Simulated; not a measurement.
# Li2Br4Nd2, r2SCAN: a self-consistent calculation at fixed positions

Program: an electronic-structure code (development build), plane waves with its own PAW datasets. The cell is a known structure type with other elements put in, at an estimated volume. It was generated, and needn't be a real material.

## Input

Lengths are in Å, energies in eV and positions fractional. Keys for the starting density, mixing and convergence are left out.

```yaml
crystal:
  lattice:
    - [0.0, 4.17366006, 0.0]
    - [7.2302644, -2.08683053, 0.0]
    - [0.0, 0.0, -7.32016376]
  atoms:
    - { symbol: Li, position: [0.1029, 0.2058, 0.25], spin: 0.0 }
    - { symbol: Li, position: [0.8971, 0.7942, 0.75], spin: 0.0 }
    - { symbol: Br, position: [0.0, 0.0, 0.0], spin: 0.0 }
    - { symbol: Br, position: [0.0, 0.0, 0.5], spin: 0.0 }
    - { symbol: Br, position: [0.3038, 0.6076, 0.75], spin: 0.0 }
    - { symbol: Br, position: [0.6962, 0.3924, 0.25], spin: 0.0 }
    - { symbol: Nd, position: [0.6271, 0.2542, 0.75], spin: 3.0 }
    - { symbol: Nd, position: [0.3729, 0.7458, 0.25], spin: 3.0 }
kpoints:
  mp_grid: { grid: [5, 3, 3], shift: [0.5, 0.5, 0.5] }
magnetization:
  spin_polarized: true
scf:
  occupations: { method: fermi_dirac }
hamiltonian:
  pseudopotentials: { kind: paw }
  xc: r2scan
basis:
  ecutwfc: 500
```

## Result

- Free energy: -26283.9250 eV per cell, -3285.4906 eV per atom (its zero depends on the PAW datasets)
- Energy extrapolated to zero smearing: -26283.8510 eV per cell
- Valence electrons: 62
- k-points at the start of the run: 23 (the crystal's symmetry wasn't imposed)
- Spin: collinear
- Total spin moment of the cell: about 9.6 μB

Electrons near each atom are the smooth valence density's integral over a sphere (radii in Å: Li 1.40, Br 1.40, Nd 1.40). The spheres may overlap, only waves up to 11 Å⁻¹ are summed, and the values aren't ionic charges. The spin moments are the program's own, from other spheres that don't overlap.

| Atom | Electrons | Spin moment, μB |
|---|---|---|
| Li 1 | 3.00 | 0.01 |
| Li 2 | 3.00 | 0.01 |
| Br 3 | 6.19 | 0.00 |
| Br 4 | 6.19 | 0.00 |
| Br 5 | 6.13 | 0.01 |
| Br 6 | 6.13 | 0.01 |
| Nd 7 | 11.65 | 4.11 |
| Nd 8 | 11.65 | 4.11 |

Long-wave Fourier components of the smooth valence density, as its integral over the cell times exp(-iG·r), in electrons:

| h k l | d, Å | Re | Im |
|---|---|---|---|
| 0 1 0 | 7.230 | 3.44 | 0.00 |
| 0 1 1 | 5.144 | 9.84 | 0.00 |
| 0 1 -1 | 5.144 | -9.84 | 0.00 |
| 1 -1 0 | 4.010 | -3.16 | 0.00 |
| 1 0 0 | 4.010 | -3.17 | 0.00 |
| 0 0 2 | 3.660 | -20.8 | -0.01 |
| 0 2 0 | 3.615 | -10.6 | 0.00 |
| 1 -1 1 | 3.517 | 6.66 | 0.02 |
| 1 -1 -1 | 3.517 | -6.66 | 0.02 |
| 1 0 1 | 3.517 | -6.66 | 0.00 |
| 1 0 -1 | 3.517 | 6.66 | 0.00 |
| 0 1 2 | 3.265 | 11.2 | -0.01 |
| 0 1 -2 | 3.265 | 11.2 | 0.01 |
| 0 2 1 | 3.241 | 3.63 | 0.01 |

This state isn't known to be the ground state. An open f shell has many self-consistent states, and a run often ends in a higher one.
